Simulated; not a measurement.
# Cr2P2, PBE +U: a self-consistent calculation at fixed positions

Program: an electronic-structure code (development build), plane waves with its own PAW datasets. The cell is a known structure type with other elements put in, at an estimated volume. It was generated, and needn't be a real material.

## Input

Lengths are in Å, energies in eV and positions fractional. Keys for the starting density, mixing and convergence are left out.

```yaml
crystal:
  lattice:
    - [5.07045797, 2.53522899, 2.53522899]
    - [2.53522899, 5.07045797, 2.53522899]
    - [2.53522899, 2.53522899, 5.07045797]
  atoms:
    - { symbol: Cr, position: [0.0, 0.0, 0.0], spin: 3.0 }
    - { symbol: Cr, position: [0.5, 0.5, 0.5], spin: 3.0 }
    - { symbol: P, position: [0.25, 0.25, 0.25] }
    - { symbol: P, position: [0.75, 0.75, 0.75] }
kpoints:
  mp_grid: { grid: [6, 6, 6], shift: [0.0, 0.0, 0.0] }
magnetization:
  spin_polarized: true
scf:
  occupations: { method: fermi_dirac, width: 0.0789 }
hamiltonian:
  pseudopotentials: { kind: paw }
  xc: pbe
  hubbard:
    projectors: all-electron-ortho-atomic
    sites: [{ species: Cr, l: d, u_eff: 5.38 }]
basis:
  ecutwfc: 420
```

## Result

- Free energy: -8261.5586 eV per cell, -2065.3897 eV per atom (its zero depends on the PAW datasets)
- Energy extrapolated to zero smearing: -8261.5380 eV per cell
- Valence electrons: 38
- k-points at the start of the run: 32
- Spin: collinear
- Total spin moment of the cell: about 6.4 μB

Electrons near each atom are the smooth valence density's integral over a sphere (radii in Å: Cr 1.40, P 1.39). The spheres may overlap, only waves up to 11 Å⁻¹ are summed, and the values aren't ionic charges. The spin moments are the program's own, from other spheres that don't overlap.

| Atom | Electrons | Spin moment, μB |
|---|---|---|
| Cr 1 | 13.23 | 3.45 |
| Cr 2 | 13.23 | 3.45 |
| P 3 | 4.63 | -0.47 |
| P 4 | 4.63 | -0.47 |

Long-wave Fourier components of the smooth valence density, as the integral over the cell of the density times exp(-iG·r), in electrons:

| h k l | d, Å | Re | Im |
|---|---|---|---|
| 2 2 2 | 2.927 | 15.1 | 0.00 |
| 0 1 1 | 2.927 | 15.1 | 0.00 |
| 1 0 1 | 2.927 | 15.1 | 0.00 |
| 1 1 0 | 2.927 | 15.1 | 0.00 |
| 2 1 1 | 2.535 | 18.8 | 0.00 |
| 1 1 2 | 2.535 | 18.8 | 0.00 |
| 1 2 1 | 2.535 | 18.8 | 0.00 |
| 3 2 3 | 1.793 | 11.9 | 0.00 |
| 3 3 2 | 1.793 | 11.9 | 0.00 |
| 2 3 3 | 1.793 | 11.9 | 0.00 |
| 1 0 -1 | 1.793 | 11.9 | 0.00 |
| 0 1 -1 | 1.793 | 11.9 | 0.00 |
| 1 -1 0 | 1.793 | 11.9 | 0.00 |
| 3 3 4 | 1.529 | 9.74 | 0.00 |

This state isn't known to be the ground state.
